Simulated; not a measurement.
# Pr4Sn2Zn10, PBE: a self-consistent calculation at fixed positions

Program: an electronic-structure code (development build), plane waves with its own PAW datasets. The cell is strained, with displaced atoms. It was generated, and needn't be a real material.

## Input

Lengths are in Å, energies in eV and positions fractional. Keys for the starting density, mixing and convergence are left out.

```yaml
crystal:
  lattice:
    - [4.521926, 0.151805, 0.034929]
    - [1.980052, -8.680137, 0.238043]
    - [-0.070822, 0.241691, -9.122507]
  atoms:
    - { symbol: Pr, position: [0.808278, 0.3855, 0.751001] }
    - { symbol: Pr, position: [0.199121, 0.638291, 0.253325] }
    - { symbol: Pr, position: [0.984816, 0.02971, 0.993794] }
    - { symbol: Pr, position: [0.036544, 0.992234, 0.511833] }
    - { symbol: Sn, position: [0.486674, 0.074289, 0.745074] }
    - { symbol: Sn, position: [0.489573, 0.872557, 0.248032] }
    - { symbol: Zn, position: [0.164044, 0.639066, 0.900377] }
    - { symbol: Zn, position: [0.77818, 0.351111, 0.396756] }
    - { symbol: Zn, position: [0.801843, 0.369033, 0.110426] }
    - { symbol: Zn, position: [0.170312, 0.625154, 0.599259] }
    - { symbol: Zn, position: [0.353756, 0.354344, 0.004123] }
    - { symbol: Zn, position: [0.696562, 0.685078, 0.470206] }
    - { symbol: Zn, position: [0.586299, 0.739884, 0.021811] }
    - { symbol: Zn, position: [0.320126, 0.323524, 0.519813] }
    - { symbol: Zn, position: [0.670616, 0.767887, 0.755904] }
    - { symbol: Zn, position: [0.383697, 0.216441, 0.230788] }
kpoints:
  mp_grid: { grid: [4, 2, 2], shift: [0.5, 0.0, 0.0] }
magnetization:
  spin_polarized: false
scf:
  occupations: { method: fermi_dirac }
  lower_state_search: "off"
hamiltonian:
  pseudopotentials: { kind: paw }
  xc: pbe
basis:
  ecutwfc: 420
```

## Result

- Free energy: -72978.0286 eV per cell, -4561.1268 eV per atom (its zero depends on the PAW datasets)
- Energy extrapolated to zero smearing: -72977.0143 eV per cell
- Valence electrons: 200
- k-points at the start of the run: 8
- Spin: not polarised

Electrons near each atom are the smooth valence density's integral over a sphere (radii in Å: Pr 1.40, Sn 1.40, Zn 1.40). The spheres may overlap, only waves up to 11 Å⁻¹ are summed, and the values aren't ionic charges.

| Atom | Electrons |
|---|---|
| Pr 1 | 10.37 |
| Pr 2 | 10.52 |
| Pr 3 | 10.34 |
| Pr 4 | 10.36 |
| Sn 5 | 12.37 |
| Sn 6 | 12.57 |
| Zn 7 | 11.22 |
| Zn 8 | 11.24 |
| Zn 9 | 11.33 |
| Zn 10 | 11.25 |
| Zn 11 | 11.38 |
| Zn 12 | 11.31 |
| Zn 13 | 11.50 |
| Zn 14 | 11.27 |
| Zn 15 | 11.25 |
| Zn 16 | 11.14 |

Long-wave Fourier components of the smooth valence density, as its integral over the cell times exp(-iG·r), in electrons:

| h k l | d, Å | Re | Im |
|---|---|---|---|
| 0 0 1 | 9.113 | 1.25 | -2.01 |
| 0 1 0 | 8.732 | -16.2 | 5.18 |
| 0 1 -1 | 6.477 | 9.56 | -1.89 |
| 0 1 1 | 6.146 | -6.11 | 2.06 |
| 0 0 2 | 4.556 | 8.39 | -4.98 |
| 1 0 0 | 4.442 | -18.4 | -1.23 |
| 0 2 0 | 4.366 | -27.9 | 6.70 |
| 1 1 0 | 4.302 | -13.1 | -0.11 |
| 0 1 -2 | 4.129 | -7.55 | -2.15 |
| 0 2 -1 | 4.021 | -19.0 | -7.87 |
| 1 0 -1 | 4.000 | -1.77 | -8.85 |
| 1 0 1 | 3.986 | -10.8 | 6.60 |
| 0 1 2 | 3.955 | -20.4 | -2.70 |
| 1 1 -1 | 3.936 | 15.3 | 6.31 |

This state isn't known to be the ground state.
